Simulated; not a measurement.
# Ru3B2Th, PBE: a self-consistent calculation at fixed positions

Program: an electronic-structure code (development build), plane waves with its own PAW datasets. The cell is disordered. It was generated, and needn't be a real material.

## Input

Lengths are in Å, energies in eV and positions fractional. Keys for the starting density, mixing and convergence are left out.

```yaml
crystal:
  lattice:
    - [4.625126, -0.285602, -0.82772]
    - [-0.01934, 4.022877, 0.513904]
    - [2.986937, -1.149192, 4.068928]
  atoms:
    - { symbol: Ru, position: [0.946143, 0.290762, 0.885394] }
    - { symbol: Ru, position: [0.245864, 0.825819, 0.918337] }
    - { symbol: Ru, position: [0.795753, 0.890406, 0.511912] }
    - { symbol: B, position: [0.782931, 0.77891, 0.913296] }
    - { symbol: B, position: [0.539629, 0.386466, 0.739753] }
    - { symbol: Th, position: [0.35369, 0.521081, 0.335578] }
kpoints:
  mp_grid: { grid: [4, 5, 4], shift: [0.5, 0.5, 0.5] }
magnetization:
  spin_polarized: false
scf:
  occupations: { method: fermi_dirac }
  lower_state_search: "off"
hamiltonian:
  pseudopotentials: { kind: paw }
  xc: pbe
basis:
  ecutwfc: 420
```

## Result

- Free energy: -31180.3767 eV per cell, -5196.7294 eV per atom (its zero depends on the PAW datasets)
- Energy extrapolated to zero smearing: -31180.2796 eV per cell
- Valence electrons: 66
- k-points at the start of the run: 40
- Spin: not polarised

Electrons near each atom are the smooth valence density's integral over a sphere (radii in Å: Ru 1.40, B 1.15, Th 1.40). The spheres may overlap, only waves up to 11 Å⁻¹ are summed, and the values aren't ionic charges.

| Atom | Electrons |
|---|---|
| Ru 1 | 15.57 |
| Ru 2 | 15.57 |
| Ru 3 | 15.38 |
| B 4 | 3.13 |
| B 5 | 2.75 |
| Th 6 | 8.82 |

Long-wave Fourier components of the smooth valence density, as its integral over the cell times exp(-iG·r), in electrons:

| h k l | d, Å | Re | Im |
|---|---|---|---|
| 0 0 1 | 4.622 | 6.00 | 12.7 |
| 1 0 0 | 4.219 | 9.86 | 0.85 |
| 1 0 1 | 4.144 | 4.45 | -5.27 |
| 0 1 0 | 4.022 | 4.34 | 8.17 |
| 0 1 -1 | 3.188 | -5.50 | -8.86 |
| 1 -1 1 | 3.079 | -19.1 | -12.8 |
| 1 -1 0 | 2.966 | -1.89 | 10.9 |
| 0 1 1 | 2.901 | -1.22 | -1.25 |
| 1 1 0 | 2.859 | 7.94 | -1.20 |
| 1 1 1 | 2.726 | 17.0 | -16.1 |
| 1 0 -1 | 2.602 | 5.77 | -17.2 |
| 1 0 2 | 2.549 | 11.5 | 11.5 |
| 2 0 1 | 2.344 | 2.24 | -0.97 |
| 0 0 2 | 2.311 | 10.5 | 14.2 |

This state isn't known to be the ground state.
